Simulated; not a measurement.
# I2NC5H3, a composed functional: a self-consistent calculation at fixed positions

Program: an electronic-structure code (development build), plane waves with its own PAW datasets. The cell is disordered. It was generated, and needn't be a real material.

## Input

Lengths are in Å, energies in eV and positions fractional. Keys for the starting density, mixing and convergence are left out.

```yaml
crystal:
  lattice:
    - [5.574028, -0.865869, 0.620376]
    - [0.486873, 6.730437, 0.405036]
    - [0.359807, 0.332691, 5.187022]
  atoms:
    - { symbol: I, position: [0.00736, 0.662191, 0.878831] }
    - { symbol: I, position: [0.545077, 0.986733, 0.929165] }
    - { symbol: "N", position: [0.108107, 0.10385, 0.708701] }
    - { symbol: C, position: [0.373077, 0.274321, 0.304611] }
    - { symbol: C, position: [0.400996, 0.395496, 0.737186] }
    - { symbol: C, position: [0.82236, 0.458325, 0.451032] }
    - { symbol: C, position: [0.878147, 0.878572, 0.355165] }
    - { symbol: H, position: [0.51522, 0.574954, 0.311753] }
    - { symbol: H, position: [0.577818, 0.688652, 0.585222] }
    - { symbol: C, position: [0.989948, 0.232025, 0.128831] }
    - { symbol: H, position: [0.679764, 0.150509, 0.427422] }
kpoints:
  mp_grid: { grid: [3, 3, 4], shift: [0.5, 0.0, 0.5] }
magnetization:
  spin_polarized: false
scf:
  occupations: { method: fermi_dirac }
  lower_state_search: "off"
hamiltonian:
  pseudopotentials: { kind: paw }
  xc: { exchange: { slater: 0.15, rpw86: 0.85 }, correlation: pbe }
basis:
  ecutwfc: 420
```

## Result

- Free energy: -16705.3477 eV per cell, -1518.6680 eV per atom (its zero depends on the PAW datasets)
- Energy extrapolated to zero smearing: -16705.2155 eV per cell
- Valence electrons: 62
- k-points at the start of the run: 18
- Spin: not polarised

Electrons near each atom are the smooth valence density's integral over a sphere (radii in Å: I 1.40, N 1.02, C 1.06, H 0.66). The spheres may overlap, only waves up to 11 Å⁻¹ are summed, and the values aren't ionic charges.

| Atom | Electrons |
|---|---|
| I 1 | 14.81 |
| I 2 | 14.83 |
| N 3 | 4.11 |
| C 4 | 2.90 |
| C 5 | 2.89 |
| C 6 | 2.89 |
| C 7 | 2.89 |
| H 8 | 0.43 |
| H 9 | 0.44 |
| C 10 | 2.89 |
| H 11 | 0.43 |

Long-wave Fourier components of the smooth valence density, as its integral over the cell times exp(-iG·r), in electrons:

| h k l | d, Å | Re | Im |
|---|---|---|---|
| 0 1 0 | 6.672 | 6.38 | 4.11 |
| 1 0 0 | 5.568 | 4.17 | 2.92 |
| 0 0 1 | 5.084 | 15.4 | 13.3 |
| 1 -1 0 | 4.498 | -8.29 | -6.40 |
| 0 1 1 | 4.355 | 0.27 | 9.24 |
| 1 0 1 | 4.141 | 2.47 | 2.25 |
| 1 1 0 | 4.082 | -17.1 | 11.2 |
| 0 1 -1 | 3.791 | 14.2 | 6.05 |
| 1 1 1 | 3.589 | -18.9 | 2.06 |
| 1 0 -1 | 3.460 | -4.22 | -2.46 |
| 1 -1 1 | 3.451 | -11.0 | -6.03 |
| 0 2 0 | 3.336 | 4.68 | -6.85 |
| 1 -1 -1 | 3.292 | -19.8 | 6.43 |
| 1 -2 0 | 2.994 | -10.7 | 17.3 |

This state isn't known to be the ground state.
